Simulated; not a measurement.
# F11Hf2VNa, r2SCAN: a self-consistent calculation at fixed positions

Program: an electronic-structure code (development build), plane waves with its own PAW datasets. The cell is strained, with displaced atoms. It was generated, and needn't be a real material.

## Input

Lengths are in Å, energies in eV and positions fractional. Keys for the starting density, mixing and convergence are left out.

```yaml
crystal:
  lattice:
    - [4.509256, 3.039381, -0.10879]
    - [4.709691, -3.309386, 0.020671]
    - [3.513198, 0.032139, -7.08881]
  atoms:
    - { symbol: F, position: [0.253086, 0.26822, 0.899263] }
    - { symbol: F, position: [0.724902, 0.7346, 0.094458] }
    - { symbol: Hf, position: [0.476775, 0.523059, 0.780896] }
    - { symbol: Hf, position: [0.504444, 0.48669, 0.238841] }
    - { symbol: V, position: [0.005383, 0.993829, 0.511044] }
    - { symbol: F, position: [0.488672, 0.514493, 0.495151] }
    - { symbol: F, position: [0.217603, 0.806024, 0.697443] }
    - { symbol: F, position: [0.198455, 0.784087, 0.305605] }
    - { symbol: F, position: [0.774062, 0.206997, 0.314628] }
    - { symbol: F, position: [0.803327, 0.214157, 0.697947] }
    - { symbol: F, position: [0.335623, 0.666168, 0.99347] }
    - { symbol: F, position: [0.657184, 0.325043, 0.005936] }
    - { symbol: Na, position: [0.998129, 0.014016, 0.986868] }
    - { symbol: F, position: [0.245602, 0.226556, 0.343448] }
    - { symbol: F, position: [0.74032, 0.748341, 0.642774] }
kpoints:
  mp_grid: { grid: [4, 4, 3], shift: [0.5, 0.0, 0.0] }
magnetization:
  spin_polarized: false
scf:
  occupations: { method: cold, width: 0.0994 }
  lower_state_search: "off"
hamiltonian:
  pseudopotentials: { kind: paw }
  xc: r2scan
basis:
  ecutwfc: 500
```

## Result

- Free energy: -44799.0191 eV per cell, -2986.6013 eV per atom (its zero depends on the PAW datasets)
- Energy extrapolated to zero smearing: -44799.0124 eV per cell
- Valence electrons: 151
- k-points at the start of the run: 24
- Spin: not polarised

Electrons near each atom are the smooth valence density's integral over a sphere (radii in Å: F 0.96, Hf 1.40, V 1.40, Na 1.40). The spheres may overlap, only waves up to 11 Å⁻¹ are summed, and the values aren't ionic charges.

| Atom | Electrons |
|---|---|
| F 1 | 6.78 |
| F 2 | 6.78 |
| Hf 3 | 24.77 |
| Hf 4 | 24.65 |
| V 5 | 12.34 |
| F 6 | 6.80 |
| F 7 | 6.89 |
| F 8 | 6.81 |
| F 9 | 6.86 |
| F 10 | 6.79 |
| F 11 | 6.88 |
| F 12 | 6.84 |
| Na 13 | 8.53 |
| F 14 | 6.77 |
| F 15 | 6.79 |

Long-wave Fourier components of the smooth valence density, as its integral over the cell times exp(-iG·r), in electrons:

| h k l | d, Å | Re | Im |
|---|---|---|---|
| 0 0 1 | 7.051 | 3.34 | 1.03 |
| 0 1 0 | 5.200 | -31.3 | 1.35 |
| 1 0 0 | 4.849 | -32.6 | -3.41 |
| 0 1 1 | 4.811 | -19.6 | 0.29 |
| 1 0 1 | 4.705 | -10.3 | 2.07 |
| 1 1 1 | 4.556 | -0.35 | 1.51 |
| 1 1 0 | 4.102 | 76.2 | -1.35 |
| 0 1 -1 | 3.753 | -3.66 | -2.83 |
| 1 1 2 | 3.600 | -24.1 | 5.16 |
| 1 0 -1 | 3.533 | -11.3 | -2.79 |
| 0 0 2 | 3.525 | -20.0 | 5.56 |
| 1 0 2 | 3.370 | 57.1 | -0.64 |
| 0 1 2 | 3.339 | 54.2 | -3.98 |
| 1 -1 0 | 3.168 | 53.2 | 4.06 |

This state isn't known to be the ground state.
